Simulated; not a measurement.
# Hf8, r2SCAN: a self-consistent calculation at fixed positions

Program: an electronic-structure code (development build), plane waves with its own PAW datasets. The cell is strained, with displaced atoms. It was generated, and needn't be a real material.

## Input

Lengths are in Å, energies in eV and positions fractional. Keys for the starting density, mixing and convergence are left out.

```yaml
crystal:
  lattice:
    - [-4.596408, -0.151266, -0.043447]
    - [2.168661, -4.32179, 2.251347]
    - [-2.081767, 4.431849, 6.887267]
  atoms:
    - { symbol: Hf, position: [0.002388, 0.991997, 0.999818] }
    - { symbol: Hf, position: [0.992349, 0.501322, 0.503587] }
    - { symbol: Hf, position: [0.487551, 0.758556, 0.759136] }
    - { symbol: Hf, position: [0.262702, 0.620843, 0.121095] }
    - { symbol: Hf, position: [0.509685, 0.257333, 0.252287] }
    - { symbol: Hf, position: [0.748915, 0.877557, 0.369835] }
    - { symbol: Hf, position: [0.263024, 0.132057, 0.628051] }
    - { symbol: Hf, position: [0.740458, 0.367292, 0.876354] }
kpoints:
  mp_grid: { grid: [4, 4, 3], shift: [0.5, 0.5, 0.0] }
magnetization:
  spin_polarized: false
scf:
  occupations: { method: fermi_dirac, width: 0.0222 }
  lower_state_search: "off"
hamiltonian:
  pseudopotentials: { kind: paw }
  xc: r2scan
basis:
  ecutwfc: 500
```

## Result

- Free energy: -125863.3224 eV per cell, -15732.9153 eV per atom (its zero depends on the PAW datasets)
- Energy extrapolated to zero smearing: -125863.3112 eV per cell
- Valence electrons: 208
- k-points at the start of the run: 24
- Spin: not polarised

Electrons near each atom are the smooth valence density's integral over a sphere (radii in Å: Hf 1.40). The spheres may overlap, only waves up to 11 Å⁻¹ are summed, and the values aren't ionic charges.

| Atom | Electrons |
|---|---|
| Hf 1 | 23.95 |
| Hf 2 | 23.91 |
| Hf 3 | 23.95 |
| Hf 4 | 23.95 |
| Hf 5 | 23.94 |
| Hf 6 | 23.93 |
| Hf 7 | 23.93 |
| Hf 8 | 23.95 |

Long-wave Fourier components of the smooth valence density, as its integral over the cell times exp(-iG·r), in electrons:

| h k l | d, Å | Re | Im |
|---|---|---|---|
| 0 0 1 | 8.194 | 2.53 | 0.60 |
| 0 1 0 | 4.897 | 0.06 | -0.80 |
| 0 1 -1 | 4.417 | 0.03 | 1.08 |
| 1 0 0 | 4.187 | -4.70 | 0.43 |
| 0 0 2 | 4.097 | -0.66 | 2.09 |
| 0 1 1 | 4.019 | 1.55 | 3.90 |
| 1 0 1 | 4.010 | 2.42 | -1.77 |
| 1 -1 1 | 3.965 | 4.03 | -1.61 |
| 1 -1 0 | 3.959 | -2.11 | -1.58 |
| 1 0 -1 | 3.499 | -5.32 | -1.08 |
| 0 1 -2 | 3.322 | -0.70 | -1.44 |
| 1 -1 2 | 3.275 | -0.29 | -2.37 |
| 1 -1 -1 | 3.266 | -0.27 | 6.20 |
| 1 0 2 | 3.209 | 0.12 | -1.81 |

This state isn't known to be the ground state.
